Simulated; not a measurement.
# Ti4Fe4, r2SCAN: a self-consistent calculation at fixed positions

Program: an electronic-structure code (development build), plane waves with its own PAW datasets. The cell is strained, with displaced atoms. It was generated, and needn't be a real material.

## Input

Lengths are in Å, energies in eV and positions fractional. Keys for the starting density, mixing and convergence are left out.

```yaml
crystal:
  lattice:
    - [5.710715, 2.868879, -0.038043]
    - [-0.077958, 5.893674, 0.005425]
    - [-0.020378, 0.002713, 2.903832]
  atoms:
    - { symbol: Ti, position: [0.247744, 0.117566, 0.436818] }
    - { symbol: Ti, position: [0.224187, 0.633275, 0.480772] }
    - { symbol: Ti, position: [0.750325, 0.391806, 0.550476] }
    - { symbol: Ti, position: [0.760594, 0.893722, 0.566727] }
    - { symbol: Fe, position: [0.001602, 0.010757, 0.986081] }
    - { symbol: Fe, position: [0.019341, 0.491111, 0.020213] }
    - { symbol: Fe, position: [0.486454, 0.248475, 0.057346] }
    - { symbol: Fe, position: [0.489378, 0.78865, 0.03852] }
kpoints:
  mp_grid: { grid: [3, 4, 6], shift: [0.0, 0.5, 0.5] }
magnetization:
  spin_polarized: false
scf:
  occupations: { method: fermi_dirac }
  lower_state_search: "off"
hamiltonian:
  pseudopotentials: { kind: paw }
  xc: r2scan
basis:
  ecutwfc: 500
```

## Result

- Free energy: -27961.6000 eV per cell, -3495.2000 eV per atom (its zero depends on the PAW datasets)
- Energy extrapolated to zero smearing: -27961.5673 eV per cell
- Valence electrons: 112
- k-points at the start of the run: 36
- Spin: not polarised

Electrons near each atom are the smooth valence density's integral over a sphere (radii in Å: Ti 1.40, Fe 1.40). The spheres may overlap, only waves up to 11 Å⁻¹ are summed, and the values aren't ionic charges.

| Atom | Electrons |
|---|---|
| Ti 1 | 11.73 |
| Ti 2 | 11.46 |
| Ti 3 | 11.22 |
| Ti 4 | 11.43 |
| Fe 5 | 16.37 |
| Fe 6 | 16.35 |
| Fe 7 | 16.19 |
| Fe 8 | 16.19 |

Long-wave Fourier components of the smooth valence density, as its integral over the cell times exp(-iG·r), in electrons:

| h k l | d, Å | Re | Im |
|---|---|---|---|
| 1 0 0 | 5.748 | 2.46 | -4.03 |
| 0 1 0 | 5.301 | 4.37 | -1.59 |
| 1 1 0 | 5.187 | -3.64 | 0.76 |
| 1 -1 0 | 3.252 | -3.51 | 0.55 |
| 2 1 0 | 3.174 | 3.83 | 3.44 |
| 1 2 0 | 2.946 | 16.1 | -2.76 |
| 0 0 1 | 2.904 | 17.1 | -5.66 |
| 2 0 0 | 2.874 | 16.5 | -1.00 |
| 0 2 0 | 2.651 | 3.94 | 4.21 |
| 1 0 -1 | 2.607 | 7.89 | -8.44 |
| 2 2 0 | 2.594 | -5.20 | -0.93 |
| 1 0 1 | 2.577 | -9.08 | 3.23 |
| 0 1 1 | 2.555 | -0.15 | -0.95 |
| 1 1 -1 | 2.539 | -2.68 | -4.91 |

This state isn't known to be the ground state.
